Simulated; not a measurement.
# COCl2H2, B3LYP: a self-consistent calculation at fixed positions

Program: an electronic-structure code (development build), plane waves with its own PAW datasets. The system is an isolated atom, molecule or cluster in a periodic box.

## Input

Lengths are in Å, energies in eV and positions fractional. Keys for the starting density, mixing and convergence are left out.

```yaml
crystal:
  lattice:
    - [13.36043, 0.0, 0.0]
    - [0.0, 13.570503, 0.0]
    - [0.0, 0.0, 14.412766]
  atoms:
    - { symbol: C, position: [0.491644286, 0.4950589, 0.487774583] }
    - { symbol: O, position: [0.470938065, 0.584163348, 0.452802972] }
    - { symbol: Cl, position: [0.577624938, 0.415836652, 0.422599112] }
    - { symbol: Cl, position: [0.546055734, 0.511640003, 0.608464303] }
    - { symbol: H, position: [0.422375062, 0.45036783, 0.497668772] }
    - { symbol: H, position: [0.432690483, 0.578216876, 0.391535697] }
kpoints:
  mp_grid: { grid: [1, 1, 1], shift: [0, 0, 0] }
magnetization:
  spin_polarized: false
scf:
  occupations: { method: fermi_dirac }
hamiltonian:
  pseudopotentials: { kind: paw }
  xc: b3lyp
basis:
  ecutwfc: 420
```

## Result

- Free energy: -3023.4331 eV per cell, -503.9055 eV per atom (its zero depends on the PAW datasets)
- Valence electrons: 26
- k-points at the start of the run: 1
- Spin: not polarised

Electrons near each atom are the smooth valence density's integral over a sphere (radii in Å: C 1.06, O 0.95, Cl 1.28, H 0.66). The spheres may overlap, only waves up to 11 Å⁻¹ are summed, and the values aren't ionic charges.

| Atom | Electrons |
|---|---|
| C 1 | 4.53 |
| O 2 | 6.00 |
| Cl 3 | 6.28 |
| Cl 4 | 6.21 |
| H 5 | 0.86 |
| H 6 | 0.90 |

Long-wave Fourier components of the smooth valence density, as its integral over the cell times exp(-iG·r), in electrons:

| h k l | d, Å | Re | Im |
|---|---|---|---|
| 0 0 1 | 14.413 | -22.5 | -1.41 |
| 0 1 0 | 13.570 | -23.3 | 0.10 |
| 1 0 0 | 13.360 | -23.8 | 3.16 |
| 0 1 1 | 9.880 | 19.4 | 0.47 |
| 0 1 -1 | 9.880 | 20.9 | -0.93 |
| 1 0 1 | 9.798 | 20.5 | -1.21 |
| 1 0 -1 | 9.798 | 21.0 | -3.52 |
| 1 1 0 | 9.521 | 23.3 | -3.25 |
| 1 -1 0 | 9.521 | 19.4 | -2.33 |
| 1 1 1 | 7.944 | -19.3 | 1.09 |
| 1 1 -1 | 7.944 | -21.2 | 4.13 |
| 1 -1 1 | 7.944 | -17.0 | 2.00 |
| 1 -1 -1 | 7.944 | -16.6 | 1.06 |
| 0 0 2 | 7.206 | 14.1 | 3.50 |

This state isn't known to be the ground state.
